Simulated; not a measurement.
# Er2BaNiO5, PBE: a self-consistent calculation at fixed positions

Program: an electronic-structure code (development build), plane waves with its own PAW datasets. The cell is disordered. It was generated, and needn't be a real material.

## Input

Lengths are in Å, energies in eV and positions fractional. Keys for the starting density, mixing and convergence are left out.

```yaml
crystal:
  lattice:
    - [4.457822, -0.091033, 0.205784]
    - [-0.332963, 5.579159, 0.33365]
    - [-0.748531, 1.652918, 5.640292]
  atoms:
    - { symbol: Er, position: [0.358617, 0.368202, 0.235182] }
    - { symbol: Er, position: [0.866569, 0.777626, 0.989723] }
    - { symbol: Ba, position: [0.007638, 0.391843, 0.697084] }
    - { symbol: Ni, position: [0.769139, 0.884387, 0.402144] }
    - { symbol: O, position: [0.471183, 0.119813, 0.877626] }
    - { symbol: O, position: [0.303421, 0.980162, 0.137271] }
    - { symbol: O, position: [0.725057, 0.173664, 0.083698] }
    - { symbol: O, position: [0.136411, 0.020521, 0.557646] }
    - { symbol: O, position: [0.51171, 0.054671, 0.625602] }
kpoints:
  mp_grid: { grid: [4, 4, 3], shift: [0.5, 0.0, 0.0] }
magnetization:
  spin_polarized: false
scf:
  occupations: { method: fermi_dirac }
  lower_state_search: "off"
hamiltonian:
  pseudopotentials: { kind: paw }
  xc: pbe
basis:
  ecutwfc: 420
```

## Result

- Free energy: -38789.6211 eV per cell, -4309.9579 eV per atom (its zero depends on the PAW datasets)
- Energy extrapolated to zero smearing: -38789.0633 eV per cell
- Valence electrons: 102
- k-points at the start of the run: 24
- Spin: not polarised

Electrons near each atom are the smooth valence density's integral over a sphere (radii in Å: Er 1.40, Ba 1.40, Ni 1.38, O 0.95). The spheres may overlap, only waves up to 11 Å⁻¹ are summed, and the values aren't ionic charges.

| Atom | Electrons |
|---|---|
| Er 1 | 20.11 |
| Er 2 | 20.07 |
| Ba 3 | 7.50 |
| Ni 4 | 17.51 |
| O 5 | 5.56 |
| O 6 | 5.52 |
| O 7 | 5.59 |
| O 8 | 5.55 |
| O 9 | 5.53 |

Long-wave Fourier components of the smooth valence density, as its integral over the cell times exp(-iG·r), in electrons:

| h k l | d, Å | Re | Im |
|---|---|---|---|
| 0 0 1 | 5.555 | 8.18 | -18.0 |
| 0 1 0 | 5.254 | 20.0 | 0.86 |
| 0 1 1 | 4.689 | -8.78 | 8.56 |
| 1 0 0 | 4.441 | -0.84 | 10.5 |
| 1 0 -1 | 3.586 | 6.37 | -7.48 |
| 1 -1 0 | 3.479 | 26.6 | -6.04 |
| 1 -1 -1 | 3.399 | -6.70 | 6.80 |
| 1 0 1 | 3.362 | -1.58 | 12.0 |
| 1 1 0 | 3.311 | -25.8 | 35.2 |
| 0 1 -1 | 3.301 | -3.54 | -0.59 |
| 1 1 1 | 3.074 | 17.2 | 5.47 |
| 0 1 2 | 2.892 | 5.69 | 29.6 |
| 0 0 2 | 2.778 | 6.73 | -0.91 |
| 0 2 1 | 2.763 | 2.56 | -5.76 |

This state isn't known to be the ground state.
